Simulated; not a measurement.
# Li6Nd2Sb4, PBE: a self-consistent calculation at fixed positions

Program: an electronic-structure code (development build), plane waves with its own PAW datasets. The cell is a known structure type with other elements put in, at an estimated volume. It was generated, and needn't be a real material.

## Input

Lengths are in Å, energies in eV and positions fractional. Keys for the starting density, mixing and convergence are left out.

```yaml
crystal:
  lattice:
    - [4.56066818, 7.89930503, 0.0]
    - [-2.28033409, 3.94965251, 0.0]
    - [0.0, 0.0, 7.26441721]
  atoms:
    - { symbol: Li, position: [0.16665, 0.3334, 0.641], spin: 0.0 }
    - { symbol: Li, position: [0.66665, 0.3334, 0.641], spin: 0.0 }
    - { symbol: Li, position: [0.33335, 0.6666, 0.359], spin: 0.0 }
    - { symbol: Li, position: [0.83335, 0.6666, 0.359], spin: 0.0 }
    - { symbol: Li, position: [0.0, 0.0, 0.5], spin: 0.0 }
    - { symbol: Li, position: [0.5, 0.0, 0.5], spin: 0.0 }
    - { symbol: Nd, position: [0.0, 0.0, 0.0], spin: 3.0 }
    - { symbol: Nd, position: [0.5, 0.0, 0.0], spin: -3.0 }
    - { symbol: Sb, position: [0.16665, 0.3334, 0.25062], spin: 0.0 }
    - { symbol: Sb, position: [0.66665, 0.3334, 0.25062], spin: 0.0 }
    - { symbol: Sb, position: [0.33335, 0.6666, 0.74938], spin: 0.0 }
    - { symbol: Sb, position: [0.83335, 0.6666, 0.74938], spin: 0.0 }
kpoints:
  mp_grid: { grid: [3, 5, 3], shift: [0.5, 0.0, 0.0] }
magnetization:
  spin_polarized: true
scf:
  occupations: { method: fermi_dirac, width: 0.0158 }
hamiltonian:
  pseudopotentials: { kind: paw }
  xc: pbe
basis:
  ecutwfc: 420
```

## Result

- Free energy: -41838.0952 eV per cell, -3486.5079 eV per atom (its zero depends on the PAW datasets)
- Energy extrapolated to zero smearing: -41838.0952 eV per cell
- Valence electrons: 106
- k-points at the start of the run: 23
- Spin: collinear
- Total spin moment of the cell: about 0.0 μB

Electrons near each atom are the smooth valence density's integral over a sphere (radii in Å: Li 1.40, Nd 1.40, Sb 1.40). The spheres may overlap, only waves up to 11 Å⁻¹ are summed, and the values aren't ionic charges. The spin moments are the program's own, from other spheres that don't overlap.

| Atom | Electrons | Spin moment, μB |
|---|---|---|
| Li 1 | 2.81 | 0.01 |
| Li 2 | 2.81 | -0.01 |
| Li 3 | 2.81 | -0.01 |
| Li 4 | 2.81 | 0.01 |
| Li 5 | 2.55 | 0.00 |
| Li 6 | 2.55 | 0.00 |
| Nd 7 | 11.52 | 3.24 |
| Nd 8 | 11.52 | -3.24 |
| Sb 9 | 13.26 | -0.01 |
| Sb 10 | 13.26 | 0.01 |
| Sb 11 | 13.26 | 0.01 |
| Sb 12 | 13.26 | -0.01 |

Long-wave Fourier components of the smooth valence density, as its integral over the cell times exp(-iG·r), in electrons:

| h k l | d, Å | Re | Im |
|---|---|---|---|
| 0 0 1 | 7.264 | 11.7 | 0.00 |
| 2 0 0 | 3.950 | -4.51 | 0.00 |
| 0 1 0 | 3.950 | -4.54 | 0.00 |
| 2 1 0 | 3.950 | -4.51 | 0.00 |
| 0 0 2 | 3.632 | -22.8 | 0.00 |
| 2 0 1 | 3.470 | -15.1 | 0.00 |
| 2 0 -1 | 3.470 | 43.3 | 0.00 |
| 0 1 1 | 3.470 | -15.1 | 0.00 |
| 0 1 -1 | 3.470 | 43.3 | 0.00 |
| 2 1 1 | 3.470 | 43.3 | 0.00 |
| 2 1 -1 | 3.470 | -15.2 | 0.00 |
| 2 0 2 | 2.674 | 25.6 | 0.00 |
| 2 0 -2 | 2.674 | 37.1 | 0.00 |
| 0 1 2 | 2.674 | 25.6 | 0.00 |

This state isn't known to be the ground state. An open f shell has many self-consistent states, and a run often ends in a higher one.
